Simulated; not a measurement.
# RbZn4Se3, PBE: a self-consistent calculation at fixed positions

Program: an electronic-structure code (development build), plane waves with its own PAW datasets. The cell is disordered. It was generated, and needn't be a real material.

## Input

Lengths are in Å, energies in eV and positions fractional. Keys for the starting density, mixing and convergence are left out.

```yaml
crystal:
  lattice:
    - [5.032634, -1.182878, -0.536528]
    - [0.615907, 6.39976, 0.869323]
    - [-0.534269, -0.095681, 6.578017]
  atoms:
    - { symbol: Rb, position: [0.577614, 0.555489, 0.441182] }
    - { symbol: Zn, position: [0.795608, 0.088032, 0.375112] }
    - { symbol: Zn, position: [0.403168, 0.642321, 0.90688] }
    - { symbol: Zn, position: [0.992926, 0.23935, 0.76413] }
    - { symbol: Zn, position: [0.515653, 0.195541, 0.950712] }
    - { symbol: Se, position: [0.983426, 0.432919, 0.120946] }
    - { symbol: Se, position: [0.923439, 0.805376, 0.8641] }
    - { symbol: Se, position: [0.328885, 0.039304, 0.56414] }
kpoints:
  mp_grid: { grid: [4, 3, 3], shift: [0.5, 0.5, 0.0] }
magnetization:
  spin_polarized: false
scf:
  occupations: { method: fermi_dirac }
  lower_state_search: "off"
hamiltonian:
  pseudopotentials: { kind: paw }
  xc: pbe
basis:
  ecutwfc: 420
```

## Result

- Free energy: -32950.5944 eV per cell, -4118.8243 eV per atom (its zero depends on the PAW datasets)
- Energy extrapolated to zero smearing: -32950.5222 eV per cell
- Valence electrons: 105
- k-points at the start of the run: 18
- Spin: not polarised

Electrons near each atom are the smooth valence density's integral over a sphere (radii in Å: Rb 1.40, Zn 1.40, Se 1.40). The spheres may overlap, only waves up to 11 Å⁻¹ are summed, and the values aren't ionic charges.

| Atom | Electrons |
|---|---|
| Rb 1 | 7.45 |
| Zn 2 | 10.91 |
| Zn 3 | 10.88 |
| Zn 4 | 10.96 |
| Zn 5 | 10.90 |
| Se 6 | 14.83 |
| Se 7 | 14.79 |
| Se 8 | 14.79 |

Long-wave Fourier components of the smooth valence density, as its integral over the cell times exp(-iG·r), in electrons:

| h k l | d, Å | Re | Im |
|---|---|---|---|
| 0 0 1 | 6.470 | 12.6 | 16.5 |
| 0 1 0 | 6.393 | 5.82 | -11.7 |
| 1 0 0 | 5.072 | 8.08 | 4.20 |
| 0 1 1 | 4.761 | -27.1 | 17.1 |
| 0 1 -1 | 4.360 | -13.8 | -5.28 |
| 1 0 -1 | 4.354 | -0.39 | 2.99 |
| 1 -1 0 | 4.250 | -6.00 | 1.95 |
| 1 -1 -1 | 3.923 | -14.2 | -9.91 |
| 1 1 0 | 3.744 | -2.42 | -3.55 |
| 1 0 1 | 3.707 | 19.7 | 1.97 |
| 1 1 -1 | 3.344 | -4.62 | 13.8 |
| 1 -1 1 | 3.270 | 1.88 | 15.0 |
| 0 0 2 | 3.235 | 12.2 | 18.0 |
| 0 2 0 | 3.197 | -1.13 | -15.4 |

This state isn't known to be the ground state.
